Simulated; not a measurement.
# PrCuGa3, PBE: a self-consistent calculation at fixed positions

Program: an electronic-structure code (development build), plane waves with its own PAW datasets. The cell is strained, with displaced atoms. It was generated, and needn't be a real material.

## Input

Lengths are in Å, energies in eV and positions fractional. Keys for the starting density, mixing and convergence are left out.

```yaml
crystal:
  lattice:
    - [0.016628, 4.243511, 0.020239]
    - [4.223698, 0.016628, 0.032036]
    - [2.080247, 2.104853, -5.272752]
  atoms:
    - { symbol: Pr, position: [0.14741, 0.120018, 0.706413], spin: 2, spin_axis: [0.27394, 0.67147, -0.68854] }
    - { symbol: Cu, position: [0.485103, 0.521147, 0.981851], spin: 1, spin_axis: [-0.35965, 0.15968, 0.91932] }
    - { symbol: Ga, position: [0.879034, 0.390647, 0.221992] }
    - { symbol: Ga, position: [0.390884, 0.921738, 0.182843] }
    - { symbol: Ga, position: [0.758406, 0.746757, 0.526102] }
kpoints:
  mp_grid: { grid: [5, 5, 4], shift: [0.0, 0.0, 0.0] }
magnetization:
  noncollinear: true
  spin_orbit: false
scf:
  occupations: { method: fermi_dirac }
hamiltonian:
  pseudopotentials: { kind: paw }
  xc: pbe
basis:
  ecutwfc: 420
```

## Result

- Free energy: -24911.2168 eV per cell, -4982.2434 eV per atom (its zero depends on the PAW datasets)
- Energy extrapolated to zero smearing: -24911.1100 eV per cell
- Valence electrons: 71
- k-points at the start of the run: 51
- Spin: spinor wavefunctions
- Total spin moment of the cell: about (0.6, 1.4, -1.5) μB

Electrons near each atom are the smooth valence density's integral over a sphere (radii in Å: Pr 1.40, Cu 1.40, Ga 1.40). The spheres may overlap, only waves up to 11 Å⁻¹ are summed, and the values aren't ionic charges. The spin moments are the program's own, under a smooth weight round each atom that overlaps its neighbours', so an atom can show some of a neighbour's spin and they needn't add up to the total.

| Atom | Electrons | Spin moment (x, y, z), μB |
|---|---|---|
| Pr 1 | 10.42 | 0.53, 1.30, -1.33 |
| Cu 2 | 18.82 | 0.00, -0.01, 0.01 |
| Ga 3 | 12.13 | 0.00, -0.01, 0.01 |
| Ga 4 | 12.12 | 0.00, -0.01, 0.01 |
| Ga 5 | 12.20 | 0.00, 0.00, 0.00 |

Long-wave Fourier components of the smooth valence density, as its integral over the cell times exp(-iG·r), in electrons:

| h k l | d, Å | Re | Im |
|---|---|---|---|
| 0 0 1 | 5.298 | 10.0 | -8.44 |
| 1 0 0 | 3.952 | -11.4 | 3.25 |
| 0 1 0 | 3.944 | -9.50 | 5.56 |
| 1 0 1 | 3.926 | -14.3 | -8.85 |
| 0 1 1 | 3.903 | -13.8 | -2.72 |
| 1 1 1 | 3.005 | 10.7 | -0.52 |
| 1 -1 0 | 2.982 | 10.6 | -0.76 |
| 0 1 -1 | 2.730 | -12.4 | -6.51 |
| 1 0 -1 | 2.727 | -20.0 | -11.2 |
| 1 0 2 | 2.702 | -17.8 | 6.20 |
| 0 1 2 | 2.690 | -13.4 | 6.85 |
| 0 0 2 | 2.649 | 3.92 | -11.2 |
| 1 1 0 | 2.634 | 0.44 | -20.9 |
| 1 -1 1 | 2.603 | -2.71 | 25.8 |

This state isn't known to be the ground state. An open f shell has many self-consistent states, and a run often ends in a higher one.
